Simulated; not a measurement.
# Ir4O4H4F4, a composed functional: a self-consistent calculation at fixed positions

Program: an electronic-structure code (development build), plane waves with its own PAW datasets. The cell is a known structure type with other elements put in, then strained and with its atoms displaced. It was generated, and needn't be a real material.

## Input

Lengths are in Å, energies in eV and positions fractional. Keys for the starting density, mixing and convergence are left out.

```yaml
crystal:
  lattice:
    - [10.253394, -0.038093, -0.044057]
    - [-0.011553, 3.053349, -0.005753]
    - [-0.020337, -0.008756, 4.692696]
  atoms:
    - { symbol: Ir, position: [0.124116, 0.788128, 0.505915] }
    - { symbol: Ir, position: [0.371348, 0.233158, 0.019686] }
    - { symbol: Ir, position: [0.634336, 0.787258, 0.995586] }
    - { symbol: Ir, position: [0.870533, 0.225125, 0.490735] }
    - { symbol: O, position: [0.452345, 0.705789, 0.780517] }
    - { symbol: O, position: [0.05065, 0.258275, 0.280637] }
    - { symbol: O, position: [0.95378, 0.740893, 0.71186] }
    - { symbol: O, position: [0.546926, 0.260142, 0.220515] }
    - { symbol: H, position: [0.922629, 0.744315, 0.930881] }
    - { symbol: H, position: [0.57807, 0.25695, 0.426721] }
    - { symbol: H, position: [0.427537, 0.716966, 0.586402] }
    - { symbol: H, position: [0.077218, 0.258824, 0.094065] }
    - { symbol: F, position: [0.208142, 0.236183, 0.735819] }
    - { symbol: F, position: [0.296658, 0.797825, 0.250664] }
    - { symbol: F, position: [0.708442, 0.251536, 0.749037] }
    - { symbol: F, position: [0.80142, 0.744403, 0.25689] }
kpoints:
  mp_grid: { grid: [2, 6, 4], shift: [0.0, 0.0, 0.5] }
magnetization:
  spin_polarized: false
scf:
  occupations: { method: gaussian, width: 0.0205 }
  lower_state_search: "off"
hamiltonian:
  pseudopotentials: { kind: paw }
  xc: { exchange: r2scan, correlation: pbesol }
basis:
  ecutwfc: 500
```

## Result

- Free energy: -53419.0176 eV per cell, -3338.6886 eV per atom (its zero depends on the PAW datasets)
- Energy extrapolated to zero smearing: -53419.0164 eV per cell
- Valence electrons: 124
- k-points at the start of the run: 24
- Spin: not polarised

Electrons near each atom are the smooth valence density's integral over a sphere (radii in Å: Ir 1.40, O 0.95, H 0.66, F 0.96). The spheres may overlap, only waves up to 11 Å⁻¹ are summed, and the values aren't ionic charges.

| Atom | Electrons |
|---|---|
| Ir 1 | 16.51 |
| Ir 2 | 16.44 |
| Ir 3 | 16.26 |
| Ir 4 | 16.45 |
| O 5 | 5.99 |
| O 6 | 6.07 |
| O 7 | 5.93 |
| O 8 | 5.95 |
| H 9 | 0.81 |
| H 10 | 0.93 |
| H 11 | 1.11 |
| H 12 | 1.19 |
| F 13 | 6.84 |
| F 14 | 6.87 |
| F 15 | 6.83 |
| F 16 | 6.86 |

Long-wave Fourier components of the smooth valence density, as its integral over the cell times exp(-iG·r), in electrons:

| h k l | d, Å | Re | Im |
|---|---|---|---|
| 1 0 0 | 10.253 | 0.84 | 0.56 |
| 2 0 0 | 5.126 | -4.84 | 0.84 |
| 0 0 1 | 4.692 | -1.23 | -1.68 |
| 1 0 -1 | 4.281 | -36.6 | -0.05 |
| 1 0 1 | 4.253 | -37.9 | 0.64 |
| 2 0 -1 | 3.476 | -4.43 | 0.54 |
| 2 0 1 | 3.447 | 2.69 | -0.21 |
| 3 0 0 | 3.418 | 0.77 | -1.66 |
| 0 1 0 | 3.053 | 7.07 | -0.80 |
| 1 -1 0 | 2.932 | 1.83 | -2.27 |
| 1 1 0 | 2.920 | 0.43 | -0.56 |
| 3 0 -1 | 2.774 | 26.4 | -0.33 |
| 3 0 1 | 2.751 | 26.2 | -0.37 |
| 2 -1 0 | 2.632 | -16.4 | -2.49 |

This state isn't known to be the ground state.
